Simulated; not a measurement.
# S4GeCdCu2, r2SCAN +U: a self-consistent calculation at fixed positions

Program: an electronic-structure code (development build), plane waves with its own PAW datasets. The cell is a known structure type with other elements put in, then strained and with its atoms displaced. It was generated, and needn't be a real material.

## Input

Lengths are in Å, energies in eV and positions fractional. Keys for the starting density, mixing and convergence are left out.

```yaml
crystal:
  lattice:
    - [0.156488, 5.22074, 0.140946]
    - [5.619714, 0.156488, -0.168739]
    - [3.050194, 2.55322, -5.136333]
  atoms:
    - { symbol: S, position: [0.435256, 0.428472, 0.717756] }
    - { symbol: S, position: [0.628217, 0.128291, 0.276603] }
    - { symbol: S, position: [0.830259, 0.869115, 0.750179] }
    - { symbol: S, position: [0.144946, 0.544173, 0.286442] }
    - { symbol: Ge, position: [0.518869, 0.478199, 0.989845] }
    - { symbol: Cd, position: [0.997544, 0.032551, 0.007951] }
    - { symbol: Cu, position: [0.753944, 0.235658, 0.483551] }
    - { symbol: Cu, position: [0.273381, 0.721211, 0.535571] }
kpoints:
  mp_grid: { grid: [4, 4, 4], shift: [0.0, 0.5, 0.0] }
magnetization:
  spin_polarized: true
scf:
  occupations: { method: fermi_dirac }
hamiltonian:
  pseudopotentials: { kind: paw }
  xc: r2scan
  hubbard:
    projectors: all-electron-ortho-atomic
    sites: [{ species: Cu, l: d, u_eff: 3.06 }]
basis:
  ecutwfc: 500
```

## Result

- Free energy: -29458.1029 eV per cell, -3682.2629 eV per atom (its zero depends on the PAW datasets)
- Energy extrapolated to zero smearing: -29458.1029 eV per cell
- Valence electrons: 96
- k-points at the start of the run: 32
- Spin: collinear, with every site's spin moment under 0.01 μB

Electrons near each atom are the smooth valence density's integral over a sphere (radii in Å: S 1.32, Ge 1.40, Cd 1.40, Cu 1.40). The spheres may overlap, only waves up to 11 Å⁻¹ are summed, and the values aren't ionic charges.

| Atom | Electrons |
|---|---|
| S 1 | 6.05 |
| S 2 | 5.81 |
| S 3 | 5.61 |
| S 4 | 5.43 |
| Ge 5 | 13.50 |
| Cd 6 | 18.77 |
| Cu 7 | 19.37 |
| Cu 8 | 19.10 |

Long-wave Fourier components of the smooth valence density, as the integral over the cell of the density times exp(-iG·r), in electrons:

| h k l | d, Å | Re | Im |
|---|---|---|---|
| 0 0 1 | 5.109 | -7.51 | 2.01 |
| 0 1 1 | 5.052 | -1.29 | -5.97 |
| 0 1 0 | 4.786 | 1.12 | -5.79 |
| 1 0 0 | 4.749 | 0.86 | 3.59 |
| 1 0 1 | 4.538 | 10.7 | -1.84 |
| 1 1 1 | 3.935 | -5.32 | -1.98 |
| 1 -1 0 | 3.705 | -5.15 | 10.4 |
| 1 -1 -1 | 3.124 | 51.2 | -15.1 |
| 1 1 2 | 3.122 | 49.6 | -15.4 |
| 1 1 0 | 3.114 | 52.9 | 9.35 |
| 0 1 2 | 2.997 | 12.6 | -5.76 |
| 1 0 -1 | 2.927 | 2.73 | 3.89 |
| 1 -1 1 | 2.889 | 49.9 | 1.56 |
| 0 1 -1 | 2.831 | 11.9 | -1.26 |

This state isn't known to be the ground state.
